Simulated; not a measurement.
# Cl6Rb2SrTb, PBE: a self-consistent calculation at fixed positions

Program: an electronic-structure code (development build), plane waves with its own PAW datasets. The cell is a known structure type with other elements put in, then strained and with its atoms displaced. It was generated, and needn't be a real material.

## Input

Lengths are in Å, energies in eV and positions fractional. Keys for the starting density, mixing and convergence are left out.

```yaml
crystal:
  lattice:
    - [0.117648, 5.317362, 5.129537]
    - [5.229612, 0.072685, 5.174499]
    - [5.351157, 5.483869, -0.048859]
  atoms:
    - { symbol: Cl, position: [0.750626, 0.255125, 0.240271] }
    - { symbol: Cl, position: [0.251805, 0.757178, 0.242422] }
    - { symbol: Cl, position: [0.252096, 0.740747, 0.753081] }
    - { symbol: Cl, position: [0.742639, 0.255127, 0.747135] }
    - { symbol: Cl, position: [0.259506, 0.25099, 0.749526] }
    - { symbol: Cl, position: [0.752282, 0.753606, 0.243978] }
    - { symbol: Rb, position: [0.244564, 0.253661, 0.251292] }
    - { symbol: Rb, position: [0.753296, 0.738985, 0.749078] }
    - { symbol: Sr, position: [0.505351, 0.499813, 0.503015] }
    - { symbol: Tb, position: [0.996676, 0.995736, 0.008896], spin: 6.0 }
kpoints:
  mp_grid: { grid: [3, 3, 3], shift: [0.5, 0.5, 0.5] }
magnetization:
  spin_polarized: true
scf:
  occupations: { method: fermi_dirac }
hamiltonian:
  pseudopotentials: { kind: paw }
  xc: pbe
basis:
  ecutwfc: 420
```

## Result

- Free energy: -26519.6801 eV per cell, -2651.9680 eV per atom (its zero depends on the PAW datasets)
- Energy extrapolated to zero smearing: -26519.5486 eV per cell
- Valence electrons: 89
- k-points at the start of the run: 14
- Spin: collinear
- Total spin moment of the cell: about 5.5 μB

Electrons near each atom are the smooth valence density's integral over a sphere (radii in Å: Cl 1.28, Rb 1.40, Sr 1.40, Tb 1.40). The spheres may overlap, only waves up to 11 Å⁻¹ are summed, and the values aren't ionic charges. The spin moments are the program's own, from other spheres that don't overlap.

| Atom | Electrons | Spin moment, μB |
|---|---|---|
| Cl 1 | 6.31 | 0.00 |
| Cl 2 | 6.29 | 0.00 |
| Cl 3 | 6.31 | 0.00 |
| Cl 4 | 6.29 | 0.00 |
| Cl 5 | 6.31 | 0.00 |
| Cl 6 | 6.34 | 0.00 |
| Rb 7 | 7.43 | 0.00 |
| Rb 8 | 7.43 | 0.00 |
| Sr 9 | 8.33 | 0.01 |
| Tb 10 | 16.99 | 5.32 |

Long-wave Fourier components of the smooth valence density, as its integral over the cell times exp(-iG·r), in electrons:

| h k l | d, Å | Re | Im |
|---|---|---|---|
| 0 0 1 | 6.195 | 9.21 | -0.72 |
| 1 1 1 | 6.120 | 8.17 | 0.28 |
| 0 1 0 | 6.011 | 7.38 | 0.38 |
| 1 0 0 | 5.944 | 8.11 | 0.59 |
| 1 0 1 | 5.359 | 21.3 | -1.66 |
| 0 1 1 | 5.228 | 21.1 | -1.27 |
| 1 1 0 | 5.176 | 21.0 | 0.51 |
| 1 1 2 | 3.830 | 20.9 | -1.97 |
| 0 1 -1 | 3.757 | 20.6 | 2.42 |
| 2 1 1 | 3.691 | 20.5 | 0.55 |
| 1 0 -1 | 3.678 | 20.4 | 1.69 |
| 1 2 1 | 3.678 | 20.4 | 0.32 |
| 1 -1 0 | 3.661 | 20.3 | -0.97 |
| 1 0 2 | 3.272 | 8.25 | -0.75 |

This state isn't known to be the ground state. An open f shell has many self-consistent states, and a run often ends in a higher one.
